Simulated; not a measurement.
# La2B2Al4Ru4, r2SCAN: a self-consistent calculation at fixed positions

Program: an electronic-structure code (development build), plane waves with its own PAW datasets. The cell is a slab in vacuum. It was generated, and needn't be a real material.

## Input

Lengths are in Å, energies in eV and positions fractional. Keys for the starting density, mixing and convergence are left out.

```yaml
crystal:
  lattice:
    - [5.704006, 0.0, 0.0]
    - [-0.004976, 4.213647, 0.0]
    - [0.0, 0.0, 23.29706648]
  atoms:
    - { symbol: La, position: [0.505055, 0.97573, 0.3648528] }
    - { symbol: La, position: [0.508978, 0.984275, 0.54149196] }
    - { symbol: B, position: [0.985381, 0.031962, 0.36657499] }
    - { symbol: B, position: [0.991211, 0.974624, 0.55103593] }
    - { symbol: Al, position: [0.261971, 0.523102, 0.4613035] }
    - { symbol: Al, position: [0.253905, 0.493473, 0.63475858] }
    - { symbol: Al, position: [0.718537, 0.502267, 0.44717222] }
    - { symbol: Al, position: [0.736262, 0.581081, 0.63265053] }
    - { symbol: Ru, position: [0.021149, 0.017289, 0.45285113] }
    - { symbol: Ru, position: [0.978868, 0.050425, 0.6351472] }
    - { symbol: Ru, position: [0.011191, 0.486732, 0.36552738] }
    - { symbol: Ru, position: [0.003876, 0.507886, 0.54973994] }
kpoints:
  mp_grid: { grid: [3, 4, 1], shift: [0.5, 0.0, 0.0] }
magnetization:
  spin_polarized: false
scf:
  occupations: { method: cold, width: 0.049 }
  lower_state_search: "off"
hamiltonian:
  pseudopotentials: { kind: paw }
  xc: r2scan
efield:
  axis: 3
  dipole_correction: true
basis:
  ecutwfc: 500
```

## Result

- Free energy: -38567.4776 eV per cell, -3213.9565 eV per atom (its zero depends on the PAW datasets)
- Energy extrapolated to zero smearing: -38567.4763 eV per cell
- Valence electrons: 104
- k-points at the start of the run: 7
- Spin: not polarised

Electrons near each atom are the smooth valence density's integral over a sphere (radii in Å: La 1.40, B 1.15, Al 1.40, Ru 1.40). The spheres may overlap, only waves up to 11 Å⁻¹ are summed, and the values aren't ionic charges.

| Atom | Electrons |
|---|---|
| La 1 | 8.16 |
| La 2 | 8.23 |
| B 3 | 3.10 |
| B 4 | 3.18 |
| Al 5 | 2.43 |
| Al 6 | 2.15 |
| Al 7 | 2.24 |
| Al 8 | 2.26 |
| Ru 9 | 15.36 |
| Ru 10 | 15.37 |
| Ru 11 | 15.30 |
| Ru 12 | 15.52 |

Long-wave Fourier components of the smooth valence density, as its integral over the cell times exp(-iG·r), in electrons:

| h k l | d, Å | Re | Im |
|---|---|---|---|
| 0 0 1 | 23.297 | -83.1 | -3.58 |
| 0 0 2 | 11.649 | 35.0 | 3.35 |
| 0 0 3 | 7.766 | 8.74 | 1.32 |
| 0 0 4 | 5.824 | -25.1 | -7.52 |
| 1 0 0 | 5.704 | 43.3 | -0.28 |
| 1 0 1 | 5.540 | -36.7 | 3.50 |
| 1 0 -1 | 5.540 | -32.4 | -2.11 |
| 1 0 2 | 5.123 | 17.2 | -4.65 |
| 1 0 -2 | 5.123 | 11.0 | 1.43 |
| 0 0 5 | 4.659 | 14.4 | 11.2 |
| 1 0 3 | 4.597 | 2.92 | 2.50 |
| 1 0 -3 | 4.597 | 7.90 | 2.02 |
| 0 1 0 | 4.214 | 10.7 | -3.34 |
| 0 1 1 | 4.146 | -7.44 | 7.72 |

This state isn't known to be the ground state.
